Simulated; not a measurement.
# NiGa, r2SCAN with spin-orbit coupling: a self-consistent calculation at fixed positions

Program: an electronic-structure code (development build), plane waves with its own PAW datasets. The cell matches entry 1523760 of the Crystallography Open Database, at 1.034 times its volume per atom.

## Input

Lengths are in Å, energies in eV and positions fractional. Keys for the starting density, mixing and convergence are left out.

```yaml
crystal:
  lattice:
    - [2.91871, 0.0, 0.0]
    - [0.0, 2.91871, 0.0]
    - [0.0, 0.0, 2.91871]
  atoms:
    - { symbol: Ni, position: [0.5, 0.5, 0.5] }
    - { symbol: Ga, position: [0.0, 0.0, 0.0] }
kpoints:
  mp_grid: { grid: [6, 6, 6], shift: [0.0, 0.0, 0.0] }
magnetization:
  noncollinear: true
  spin_orbit: true
scf:
  occupations: { method: gaussian, width: 0.2694 }
hamiltonian:
  pseudopotentials: { kind: paw_fr }
  xc: r2scan
basis:
  ecutwfc: 500
```

## Result

- Free energy: -9632.2529 eV per cell, -4816.1265 eV per atom (its zero depends on the PAW datasets)
- Energy extrapolated to zero smearing: -9632.2312 eV per cell
- Valence electrons: 31
- k-points at the start of the run: 20
- Spin: spinor wavefunctions, with every site's spin moment under 0.01 μB

Electrons near each atom are the smooth valence density's integral over a sphere (radii in Å: Ni 1.38, Ga 1.40). The spheres may overlap, only waves up to 11 Å⁻¹ are summed, and the values aren't ionic charges.

| Atom | Electrons |
|---|---|
| Ni 1 | 18.07 |
| Ga 2 | 12.54 |

Long-wave Fourier components of the smooth valence density, as its integral over the cell times exp(-iG·r), in electrons:

| h k l | d, Å | Re | Im |
|---|---|---|---|
| 0 0 1 | 2.919 | -4.54 | 0.00 |
| 0 1 0 | 2.919 | -4.54 | 0.00 |
| 1 0 0 | 2.919 | -4.54 | 0.00 |
| 0 1 1 | 2.064 | 17.8 | 0.00 |
| 0 1 -1 | 2.064 | 17.8 | 0.00 |
| 1 0 1 | 2.064 | 17.8 | 0.00 |
| 1 0 -1 | 2.064 | 17.8 | 0.00 |
| 1 1 0 | 2.064 | 17.8 | 0.00 |
| 1 -1 0 | 2.064 | 17.8 | 0.00 |
| 1 1 1 | 1.685 | -2.95 | 0.00 |
| 1 1 -1 | 1.685 | -2.95 | 0.00 |
| 1 -1 1 | 1.685 | -2.95 | 0.00 |
| 1 -1 -1 | 1.685 | -2.95 | 0.00 |
| 0 0 2 | 1.459 | 12.9 | 0.00 |

This state isn't known to be the ground state.
